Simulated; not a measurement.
# HoSi2CoPt, r2SCAN: a self-consistent calculation at fixed positions

Program: an electronic-structure code (development build), plane waves with its own PAW datasets. The cell is a crystal's, with a point defect. It was generated, and needn't be a real material.

## Input

Lengths are in Å, energies in eV and positions fractional. Keys for the starting density, mixing and convergence are left out.

```yaml
crystal:
  lattice:
    - [-0.018926, 4.141982, 0.050204]
    - [4.310939, -0.018926, -0.071266]
    - [2.230476, 2.002023, -4.712745]
  atoms:
    - { symbol: Ho, position: [0.99898, 0.002172, 0.039396] }
    - { symbol: Si, position: [0.320009, 0.402763, 0.244798] }
    - { symbol: Si, position: [0.636269, 0.645906, 0.744544] }
    - { symbol: Co, position: [0.710042, 0.27223, 0.476766] }
    - { symbol: Pt, position: [0.235471, 0.733789, 0.515417] }
kpoints:
  mp_grid: { grid: [5, 5, 4], shift: [0.0, 0.5, 0.0] }
magnetization:
  spin_polarized: false
scf:
  occupations: { method: fermi_dirac }
  lower_state_search: standard
hamiltonian:
  pseudopotentials: { kind: paw }
  xc: r2scan
basis:
  ecutwfc: 500
```

## Result

- Free energy: -30277.9579 eV per cell, -6055.5916 eV per atom (its zero depends on the PAW datasets)
- Energy extrapolated to zero smearing: -30277.7313 eV per cell
- Valence electrons: 64
- k-points at the start of the run: 51
- Spin: not polarised

Electrons near each atom are the smooth valence density's integral over a sphere (radii in Å: Ho 1.40, Si 1.40, Co 1.39, Pt 1.40). The spheres may overlap, only waves up to 11 Å⁻¹ are summed, and the values aren't ionic charges.

| Atom | Electrons |
|---|---|
| Ho 1 | 18.91 |
| Si 2 | 3.74 |
| Si 3 | 3.81 |
| Co 4 | 16.82 |
| Pt 5 | 17.32 |

Long-wave Fourier components of the smooth valence density, as its integral over the cell times exp(-iG·r), in electrons:

| h k l | d, Å | Re | Im |
|---|---|---|---|
| 0 0 1 | 4.699 | -12.7 | -4.98 |
| 0 1 1 | 3.969 | 12.6 | -2.91 |
| 0 1 0 | 3.867 | 9.66 | -0.68 |
| 1 0 0 | 3.824 | 11.3 | 0.39 |
| 1 0 1 | 3.756 | 17.6 | -4.18 |
| 1 -1 0 | 2.998 | -7.09 | -3.84 |
| 1 1 1 | 2.973 | -7.89 | -7.65 |
| 1 -1 -1 | 2.577 | 31.8 | 6.71 |
| 0 1 2 | 2.576 | 14.0 | -8.18 |
| 1 0 -1 | 2.528 | 11.9 | 0.59 |
| 1 1 2 | 2.519 | 30.1 | -1.18 |
| 1 1 0 | 2.506 | 31.6 | 2.92 |
| 0 1 -1 | 2.494 | 17.0 | 4.73 |
| 1 -1 1 | 2.481 | 30.0 | 2.28 |

This state isn't known to be the ground state.
